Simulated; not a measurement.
# B2Hg2Se2, a composed functional: a self-consistent calculation at fixed positions

Program: an electronic-structure code (development build), plane waves with its own PAW datasets. The cell is a known structure type with other elements put in, then strained and with its atoms displaced. It was generated, and needn't be a real material.

## Input

Lengths are in Å, energies in eV and positions fractional. Keys for the starting density, mixing and convergence are left out.

```yaml
crystal:
  lattice:
    - [3.692507, 0.036561, -0.027665]
    - [0.036561, 3.750486, 0.020866]
    - [-0.061778, 0.046594, 8.409619]
  atoms:
    - { symbol: B, position: [0.955994, 0.976159, 0.990941] }
    - { symbol: B, position: [0.459988, 0.542267, 0.996787] }
    - { symbol: Hg, position: [0.94751, 0.536662, 0.278042] }
    - { symbol: Hg, position: [0.524871, 0.972846, 0.737462] }
    - { symbol: Se, position: [0.000653, 0.530085, 0.61077] }
    - { symbol: Se, position: [0.486408, 0.015911, 0.392612] }
kpoints:
  mp_grid: { grid: [5, 5, 2], shift: [0.0, 0.0, 0.0] }
magnetization:
  spin_polarized: false
scf:
  occupations: { method: methfessel_paxton, width: 0.0155 }
  lower_state_search: "off"
hamiltonian:
  pseudopotentials: { kind: paw }
  xc: { exchange: { slater: 0.48, rpw86: 0.52 }, correlation: pbe }
basis:
  ecutwfc: 420
```

## Result

- Free energy: -38491.8438 eV per cell, -6415.3073 eV per atom (its zero depends on the PAW datasets)
- Energy extrapolated to zero smearing: -38491.8438 eV per cell
- Valence electrons: 78
- k-points at the start of the run: 26
- Spin: not polarised

Electrons near each atom are the smooth valence density's integral over a sphere (radii in Å: B 1.15, Hg 1.40, Se 1.40). The spheres may overlap, only waves up to 11 Å⁻¹ are summed, and the values aren't ionic charges.

| Atom | Electrons |
|---|---|
| B 1 | 2.00 |
| B 2 | 1.97 |
| Hg 3 | 18.55 |
| Hg 4 | 18.57 |
| Se 5 | 14.91 |
| Se 6 | 14.91 |

Long-wave Fourier components of the smooth valence density, as its integral over the cell times exp(-iG·r), in electrons:

| h k l | d, Å | Re | Im |
|---|---|---|---|
| 0 0 1 | 8.409 | -22.8 | 0.68 |
| 0 0 2 | 4.204 | -20.9 | 3.07 |
| 0 1 0 | 3.750 | 0.37 | 7.55 |
| 1 0 0 | 3.692 | -0.56 | 5.86 |
| 0 1 1 | 3.439 | -0.35 | 11.2 |
| 0 1 -1 | 3.410 | 2.44 | -12.9 |
| 1 0 -1 | 3.399 | -2.71 | 11.3 |
| 1 0 1 | 3.362 | 0.53 | -11.4 |
| 0 1 2 | 2.814 | 2.06 | 10.4 |
| 0 0 3 | 2.803 | 20.3 | -1.34 |
| 1 0 -2 | 2.795 | 0.83 | 8.96 |
| 0 1 -2 | 2.783 | -2.49 | -18.2 |
| 1 0 2 | 2.754 | 0.35 | -19.8 |
| 1 1 0 | 2.657 | -40.2 | 1.13 |

This state isn't known to be the ground state.
